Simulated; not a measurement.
# SeO2Sn2S, r2SCANh: a self-consistent calculation at fixed positions

Program: an electronic-structure code (development build), plane waves with its own PAW datasets. The cell is a crystal's, with a point defect. It was generated, and needn't be a real material.

## Input

Lengths are in Å, energies in eV and positions fractional. Keys for the starting density, mixing and convergence are left out.

```yaml
crystal:
  lattice:
    - [3.997744, -0.080167, 0.015224]
    - [-2.068299, 3.604487, 0.056111]
    - [0.026942, 0.130215, 7.240459]
  atoms:
    - { symbol: Se, position: [0.013028, 0.99825, 0.011489] }
    - { symbol: O, position: [0.301218, 0.59643, 0.605] }
    - { symbol: O, position: [0.61845, 0.376341, 0.374976] }
    - { symbol: Sn, position: [0.283268, 0.667523, 0.294434] }
    - { symbol: Sn, position: [0.629102, 0.330323, 0.69968] }
    - { symbol: S, position: [0.968903, 0.020107, 0.489494] }
kpoints:
  mp_grid: { grid: [3, 3, 2], shift: [0, 0, 0] }
magnetization:
  spin_polarized: false
scf:
  occupations: { method: fermi_dirac }
hamiltonian:
  pseudopotentials: { kind: paw }
  xc: r2scanh
basis:
  ecutwfc: 500
```

## Result

The hybrid ran on the mesh above. Its free energy and density were then corrected to a 5×5×3 mesh, by adding the change that an r2SCAN run showed between the two meshes.

- Free energy: -19592.1842 eV per cell, -3265.3640 eV per atom (its zero depends on the PAW datasets)
- Valence electrons: 62
- k-points at the start of the run: 10
- Spin: not polarised

Electrons near each atom are the smooth valence density's integral over a sphere (radii in Å: Se 1.40, O 0.95, Sn 1.40, S 1.32). The spheres may overlap, only waves up to 11 Å⁻¹ are summed, and the values aren't ionic charges.

| Atom | Electrons |
|---|---|
| Se 1 | 14.84 |
| O 2 | 5.62 |
| O 3 | 5.60 |
| Sn 4 | 12.01 |
| Sn 5 | 12.02 |
| S 6 | 5.34 |

Long-wave Fourier components of the smooth valence density, as its integral over the cell times exp(-iG·r), in electrons:

| h k l | d, Å | Re | Im |
|---|---|---|---|
| 0 0 1 | 7.237 | -6.11 | -2.08 |
| 0 0 2 | 3.618 | 1.16 | -1.73 |
| 0 1 0 | 3.561 | -1.09 | -1.01 |
| 1 -1 0 | 3.545 | 4.29 | -2.96 |
| 1 0 0 | 3.427 | 1.77 | -3.87 |
| 0 1 1 | 3.241 | 26.5 | 0.13 |
| 1 -1 -1 | 3.197 | 4.91 | -2.89 |
| 1 -1 1 | 3.171 | 18.9 | 0.45 |
| 0 1 -1 | 3.150 | 5.96 | 1.79 |
| 1 0 1 | 3.127 | 5.37 | -3.15 |
| 1 0 -1 | 3.068 | 22.6 | 3.37 |
| 0 1 2 | 2.585 | 14.6 | -0.42 |
| 1 -1 -2 | 2.545 | 16.0 | 3.45 |
| 1 0 2 | 2.519 | 16.0 | -0.46 |

This state isn't known to be the ground state.
